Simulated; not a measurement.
# O2Zr, a composed functional: a self-consistent calculation at fixed positions

Program: an electronic-structure code (development build), plane waves with its own PAW datasets. The cell is a known structure type with other elements put in, at an estimated volume. It was generated, and needn't be a real material.

## Input

Lengths are in Å, energies in eV and positions fractional. Keys for the starting density, mixing and convergence are left out.

```yaml
crystal:
  lattice:
    - [-1.767708, 1.767708, 2.24619]
    - [1.767708, -1.767708, 2.24619]
    - [1.767708, 1.767708, -2.24619]
  atoms:
    - { symbol: O, position: [0.75, 0.25, 0.5] }
    - { symbol: O, position: [0.25, 0.75, 0.5] }
    - { symbol: Zr, position: [0.0, 0.0, 0.0] }
kpoints:
  mp_grid: { grid: [4, 4, 4], shift: [0, 0, 0] }
magnetization:
  spin_polarized: false
scf:
  occupations: { method: fermi_dirac, width: 0.0352 }
hamiltonian:
  pseudopotentials: { kind: paw }
  xc:
    exchange: pbe
    correlation: pbe
    exx: [{ coeff: 0.159, omega: 0.956 }, { coeff: 0.061 }]
basis:
  ecutwfc: 420
```

## Result

The hybrid ran on the mesh above. Its free energy and density were then corrected to a 6×6×7 mesh, by adding the change that a PBE run showed between the two meshes.

- Free energy: -5323.7672 eV per cell, -1774.5891 eV per atom (its zero depends on the PAW datasets)
- Valence electrons: 24
- k-points at the start of the run: 13
- Spin: not polarised

Electrons near each atom are the smooth valence density's integral over a sphere (radii in Å: O 0.95, Zr 1.40). The spheres may overlap, only waves up to 11 Å⁻¹ are summed, and the values aren't ionic charges.

| Atom | Electrons |
|---|---|
| O 1 | 5.97 |
| O 2 | 5.97 |
| Zr 3 | 10.78 |

Long-wave Fourier components of the smooth valence density, as its integral over the cell times exp(-iG·r), in electrons:

| h k l | d, Å | Re | Im |
|---|---|---|---|
| 0 1 0 | 2.778 | 5.41 | 0.00 |
| 0 1 -1 | 2.778 | 5.41 | 0.00 |
| 1 0 0 | 2.778 | 5.41 | 0.00 |
| 1 0 -1 | 2.778 | 5.41 | 0.00 |
| 0 0 1 | 2.500 | -3.38 | 0.00 |
| 1 -1 0 | 2.500 | -3.38 | 0.00 |
| 1 1 -1 | 2.246 | -3.26 | 0.00 |
| 1 -1 1 | 1.768 | 7.52 | 0.00 |
| 1 -1 -1 | 1.768 | 7.52 | 0.00 |
| 0 2 -1 | 1.671 | 6.70 | 0.00 |
| 1 1 0 | 1.671 | 6.70 | 0.00 |
| 1 1 -2 | 1.671 | 6.70 | 0.00 |
| 2 0 -1 | 1.671 | 6.70 | 0.00 |
| 0 1 1 | 1.491 | 1.39 | 0.00 |

This state isn't known to be the ground state.
